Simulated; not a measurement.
# Cr2Ce2S4O2, PBE +U: a self-consistent calculation at fixed positions

Program: an electronic-structure code (development build), plane waves with its own PAW datasets. The cell is strained, with displaced atoms. It was generated, and needn't be a real material.

## Input

Lengths are in Å, energies in eV and positions fractional. Keys for the starting density, mixing and convergence are left out.

```yaml
crystal:
  lattice:
    - [-0.001219, -0.060286, 3.643873]
    - [-0.025384, -8.403599, 0.129442]
    - [5.87704, -0.004579, 1.82004]
  atoms:
    - { symbol: Cr, position: [0.481781, 0.514705, 0.010277] }
    - { symbol: Cr, position: [0.958211, 0.008128, 0.01811] }
    - { symbol: Ce, position: [0.320576, 0.804646, 0.428322] }
    - { symbol: Ce, position: [0.683009, 0.195623, 0.555839] }
    - { symbol: S, position: [0.511862, 0.81183, 0.932754] }
    - { symbol: S, position: [0.473298, 0.199605, 0.064026] }
    - { symbol: O, position: [0.831753, 0.92422, 0.303831] }
    - { symbol: O, position: [0.164887, 0.056299, 0.67323] }
    - { symbol: S, position: [0.82828, 0.523614, 0.265901] }
    - { symbol: S, position: [0.120489, 0.475411, 0.747642] }
kpoints:
  mp_grid: { grid: [5, 2, 3], shift: [0.0, 0.0, 0.5] }
magnetization:
  spin_polarized: true
scf:
  occupations: { method: methfessel_paxton, width: 0.0523 }
hamiltonian:
  pseudopotentials: { kind: paw }
  xc: pbe
  hubbard:
    projectors: all-electron-ortho-atomic
    sites:
      - { species: Ce, l: f, u: 4.38, j: 0.78 }
      - { species: Cr, l: d, u: 6.31, j: 0.58 }
basis:
  ecutwfc: 420
```

## Result

- Free energy: -24654.9221 eV per cell, -2465.4922 eV per atom (its zero depends on the PAW datasets)
- Energy extrapolated to zero smearing: -24654.9220 eV per cell
- Valence electrons: 88
- k-points at the start of the run: 16
- Spin: collinear
- Total spin moment of the cell: about 8.2 μB

Electrons near each atom are the smooth valence density's integral over a sphere (radii in Å: Cr 1.40, Ce 1.40, S 1.32, O 0.95). The spheres may overlap, only waves up to 11 Å⁻¹ are summed, and the values aren't ionic charges. The spin moments are the program's own, from other spheres that don't overlap.

| Atom | Electrons | Spin moment, μB |
|---|---|---|
| Cr 1 | 13.30 | 3.03 |
| Cr 2 | 13.72 | 2.52 |
| Ce 3 | 9.46 | 0.89 |
| Ce 4 | 9.34 | 0.91 |
| S 5 | 5.39 | -0.21 |
| S 6 | 5.41 | -0.17 |
| O 7 | 5.85 | -0.01 |
| O 8 | 5.74 | -0.02 |
| S 9 | 5.43 | -0.15 |
| S 10 | 5.36 | -0.17 |

Long-wave Fourier components of the smooth valence density, as its integral over the cell times exp(-iG·r), in electrons:

| h k l | d, Å | Re | Im |
|---|---|---|---|
| 0 1 0 | 8.400 | 10.6 | 1.04 |
| 0 0 1 | 5.878 | 12.0 | -3.20 |
| 0 1 -1 | 4.832 | -13.5 | 1.34 |
| 0 1 1 | 4.799 | 2.31 | -0.09 |
| 0 2 0 | 4.200 | 19.6 | -1.80 |
| 1 0 0 | 3.480 | -2.77 | 1.90 |
| 1 0 1 | 3.479 | 4.80 | 1.79 |
| 0 2 -1 | 3.429 | 14.7 | -1.54 |
| 0 2 1 | 3.405 | 25.5 | -2.87 |
| 1 1 0 | 3.253 | 20.7 | 1.46 |
| 1 1 1 | 3.247 | 13.6 | 0.88 |
| 1 -1 1 | 3.182 | 22.2 | 2.84 |
| 1 -1 0 | 3.178 | 12.0 | 4.12 |
| 0 0 2 | 2.939 | 16.5 | -3.03 |

This state isn't known to be the ground state. An open f shell has many self-consistent states, and a run often ends in a higher one.
